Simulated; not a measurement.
# F2Tb4S3, r2SCAN +U: a self-consistent calculation at fixed positions

Program: an electronic-structure code (development build), plane waves with its own PAW datasets. The cell is a known structure type with other elements put in, at an estimated volume. It was generated, and needn't be a real material.

## Input

Lengths are in Å, energies in eV and positions fractional. Keys for the starting density, mixing and convergence are left out.

```yaml
crystal:
  lattice:
    - [0.0, 3.898644, 0.0]
    - [6.561494, -1.949322, 0.0]
    - [0.160368, 1.949322, -7.768146]
  atoms:
    - { symbol: F, position: [0.2874, 0.9347, 0.3599] }
    - { symbol: F, position: [0.7126, 0.0653, 0.6401] }
    - { symbol: Tb, position: [0.2943, 0.73032, 0.14172] }
    - { symbol: Tb, position: [0.7057, 0.26968, 0.85828] }
    - { symbol: S, position: [0.389, 0.5587, 0.7807] }
    - { symbol: S, position: [0.611, 0.4413, 0.2193] }
    - { symbol: S, position: [0.0, 0.0, 0.0] }
    - { symbol: Tb, position: [0.10692, 0.86064, 0.6468] }
    - { symbol: Tb, position: [0.89308, 0.13936, 0.3532] }
kpoints:
  mp_grid: { grid: [5, 3, 3], shift: [0.5, 0.0, 0.0] }
magnetization:
  spin_polarized: false
scf:
  occupations: { method: methfessel_paxton, width: 0.0206 }
hamiltonian:
  pseudopotentials: { kind: paw }
  xc: r2scan
  hubbard: { projectors: atomic, sites: [{ species: Tb, l: f, u_eff: 4.44 }] }
basis:
  ecutwfc: 500
```

## Result

- Free energy: -44155.7569 eV per cell, -4906.1952 eV per atom (its zero depends on the PAW datasets)
- Energy extrapolated to zero smearing: -44155.7569 eV per cell
- Valence electrons: 108
- k-points at the start of the run: 23
- Spin: not polarised

Electrons near each atom are the smooth valence density's integral over a sphere (radii in Å: F 0.96, Tb 1.40, S 1.32). The spheres may overlap, only waves up to 11 Å⁻¹ are summed, and the values aren't ionic charges.

| Atom | Electrons |
|---|---|
| F 1 | 6.82 |
| F 2 | 6.82 |
| Tb 3 | 16.79 |
| Tb 4 | 16.79 |
| S 5 | 5.38 |
| S 6 | 5.38 |
| S 7 | 5.46 |
| Tb 8 | 16.81 |
| Tb 9 | 16.81 |

Eigenvalues of the Hubbard occupation matrices (for one spin):

- Tb 3 4f: 0.01 0.01 0.16 1.00 1.00 1.00 1.00
- Tb 4 4f: 0.01 0.01 0.16 1.00 1.00 1.00 1.00
- Tb 8 4f: 0.01 0.01 0.20 1.00 1.00 1.00 1.00
- Tb 9 4f: 0.01 0.01 0.20 1.00 1.00 1.00 1.00

Long-wave Fourier components of the smooth valence density, as its integral over the cell times exp(-iG·r), in electrons:

| h k l | d, Å | Re | Im |
|---|---|---|---|
| 0 0 1 | 7.768 | -0.21 | 0.00 |
| 0 1 0 | 6.560 | 24.8 | 0.00 |
| 0 1 1 | 5.064 | -13.2 | 0.00 |
| 0 1 -1 | 4.962 | -24.2 | 0.00 |
| 0 0 2 | 3.884 | -18.7 | 0.00 |
| 1 0 1 | 3.638 | -23.5 | 0.00 |
| 1 -1 0 | 3.638 | -23.4 | 0.00 |
| 1 0 0 | 3.629 | 8.63 | 0.00 |
| 1 -1 1 | 3.629 | 8.62 | 0.00 |
| 0 1 2 | 3.373 | 40.7 | 0.00 |
| 0 1 -2 | 3.312 | -34.3 | 0.00 |
| 0 2 0 | 3.280 | -12.9 | 0.00 |
| 0 2 1 | 3.044 | -25.9 | 0.00 |
| 1 0 2 | 3.039 | -20.9 | 0.00 |

This state isn't known to be the ground state.
